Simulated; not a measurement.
# Sn8Co4, PBE: a self-consistent calculation at fixed positions

Program: an electronic-structure code (development build), plane waves with its own PAW datasets. The cell is a slab in vacuum. It was generated, and needn't be a real material.

## Input

Lengths are in Å, energies in eV and positions fractional. Keys for the starting density, mixing and convergence are left out.

```yaml
crystal:
  lattice:
    - [5.422098, 0.0, 0.0]
    - [-1.357921, 5.111638, 0.0]
    - [0.0, 0.0, 24.0839705]
  atoms:
    - { symbol: Sn, position: [0.599769, 0.756794, 0.44279033] }
    - { symbol: Sn, position: [0.080696, 0.185647, 0.61733128] }
    - { symbol: Sn, position: [0.127369, 0.156784, 0.46039711] }
    - { symbol: Sn, position: [0.680616, 0.534593, 0.64706816] }
    - { symbol: Sn, position: [0.994075, 0.589824, 0.38763645] }
    - { symbol: Sn, position: [0.690362, 0.127172, 0.5621833] }
    - { symbol: Sn, position: [0.378883, 0.231876, 0.35348955] }
    - { symbol: Sn, position: [0.96042, 0.717586, 0.53131991] }
    - { symbol: Co, position: [0.707554, 0.314069, 0.45934743] }
    - { symbol: Co, position: [0.213209, 0.742285, 0.6221387] }
    - { symbol: Co, position: [0.902769, 0.091243, 0.35293184] }
    - { symbol: Co, position: [0.45245, 0.526071, 0.54951395] }
kpoints:
  mp_grid: { grid: [4, 4, 1], shift: [0.0, 0.5, 0.0] }
magnetization:
  spin_polarized: false
scf:
  occupations: { method: fermi_dirac }
  lower_state_search: "off"
hamiltonian:
  pseudopotentials: { kind: paw }
  xc: pbe
efield:
  axis: 3
  dipole_correction: true
basis:
  ecutwfc: 420
```

## Result

- Free energy: -68691.8916 eV per cell, -5724.3243 eV per atom (its zero depends on the PAW datasets)
- Energy extrapolated to zero smearing: -68691.6775 eV per cell
- Valence electrons: 180
- k-points at the start of the run: 8
- Spin: not polarised

Electrons near each atom are the smooth valence density's integral over a sphere (radii in Å: Sn 1.40, Co 1.39). The spheres may overlap, only waves up to 11 Å⁻¹ are summed, and the values aren't ionic charges.

| Atom | Electrons |
|---|---|
| Sn 1 | 12.28 |
| Sn 2 | 12.38 |
| Sn 3 | 12.31 |
| Sn 4 | 12.15 |
| Sn 5 | 12.28 |
| Sn 6 | 12.45 |
| Sn 7 | 12.18 |
| Sn 8 | 12.37 |
| Co 9 | 16.69 |
| Co 10 | 16.40 |
| Co 11 | 16.34 |
| Co 12 | 16.48 |

Long-wave Fourier components of the smooth valence density, as its integral over the cell times exp(-iG·r), in electrons:

| h k l | d, Å | Re | Im |
|---|---|---|---|
| 0 0 1 | 24.084 | -145 | -0.79 |
| 0 0 2 | 12.042 | 64.0 | -1.64 |
| 0 0 3 | 8.028 | 11.6 | 6.18 |
| 0 0 4 | 6.021 | -42.5 | -7.83 |
| 1 0 0 | 5.240 | 11.3 | 13.3 |
| 1 0 1 | 5.120 | 1.37 | -20.1 |
| 1 0 -1 | 5.120 | -14.1 | -5.90 |
| 0 1 0 | 5.112 | -11.4 | -12.8 |
| 0 1 1 | 5.000 | -7.59 | -4.68 |
| 0 1 -1 | 5.000 | 29.8 | 22.2 |
| 0 0 5 | 4.817 | 27.2 | 2.68 |
| 1 0 2 | 4.805 | -18.9 | 22.1 |
| 1 0 -2 | 4.805 | 8.29 | 3.28 |
| 0 1 2 | 4.705 | 13.5 | 14.6 |

This state isn't known to be the ground state.
